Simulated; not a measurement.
# SrB4, a composed functional: a self-consistent calculation at fixed positions

Program: an electronic-structure code (development build), plane waves with its own PAW datasets. The cell is a known structure type with other elements put in, then strained and with its atoms displaced. It was generated, and needn't be a real material.

## Input

Lengths are in Å, energies in eV and positions fractional. Keys for the starting density, mixing and convergence are left out.

```yaml
crystal:
  lattice:
    - [-0.001874, 3.646719, 0.001476]
    - [3.6391, -0.001874, -0.001457]
    - [1.820376, 1.820635, -4.4065]
  atoms:
    - { symbol: Sr, position: [0.013324, 0.997289, 0.997452] }
    - { symbol: B, position: [0.386376, 0.367197, 0.238222] }
    - { symbol: B, position: [0.623649, 0.607829, 0.750179] }
    - { symbol: B, position: [0.737722, 0.226448, 0.520493] }
    - { symbol: B, position: [0.253393, 0.75663, 0.491581] }
kpoints:
  mp_grid: { grid: [3, 3, 3], shift: [0, 0, 0] }
magnetization:
  spin_polarized: false
scf:
  occupations: { method: fermi_dirac }
hamiltonian:
  pseudopotentials: { kind: paw }
  xc: { exchange: pbe, correlation: pbe, exx: { coeff: 0.423 } }
basis:
  ecutwfc: 420
```

## Result

The hybrid ran on the mesh above. Its free energy and density were then corrected to a 5×5×4 mesh, by adding the change that a PBE run showed between the two meshes.

- Free energy: -4169.2967 eV per cell, -833.8593 eV per atom (its zero depends on the PAW datasets)
- Valence electrons: 22
- k-points at the start of the run: 14
- Spin: not polarised

Electrons near each atom are the smooth valence density's integral over a sphere (radii in Å: Sr 1.40, B 1.15). The spheres may overlap, only waves up to 11 Å⁻¹ are summed, and the values aren't ionic charges.

| Atom | Electrons |
|---|---|
| Sr 1 | 8.29 |
| B 2 | 2.58 |
| B 3 | 2.64 |
| B 4 | 2.47 |
| B 5 | 2.47 |

Long-wave Fourier components of the smooth valence density, as its integral over the cell times exp(-iG·r), in electrons:

| h k l | d, Å | Re | Im |
|---|---|---|---|
| 0 0 1 | 4.407 | 2.88 | 0.26 |
| 1 0 0 | 3.371 | 2.75 | -0.38 |
| 1 0 1 | 3.369 | 2.90 | -0.37 |
| 0 1 1 | 3.365 | 3.02 | -0.09 |
| 0 1 0 | 3.363 | 3.24 | -0.09 |
| 1 -1 0 | 2.577 | 3.72 | -0.56 |
| 1 1 1 | 2.575 | 3.73 | -0.09 |
| 1 0 -1 | 2.289 | 4.22 | -0.34 |
| 1 0 2 | 2.287 | 4.25 | -0.14 |
| 0 1 2 | 2.287 | 3.92 | 0.31 |
| 0 1 -1 | 2.285 | 3.78 | 0.05 |
| 1 -1 -1 | 2.226 | 4.26 | -0.34 |
| 1 -1 1 | 2.224 | 4.17 | -0.30 |
| 1 1 0 | 2.223 | 4.27 | -0.09 |

This state isn't known to be the ground state.
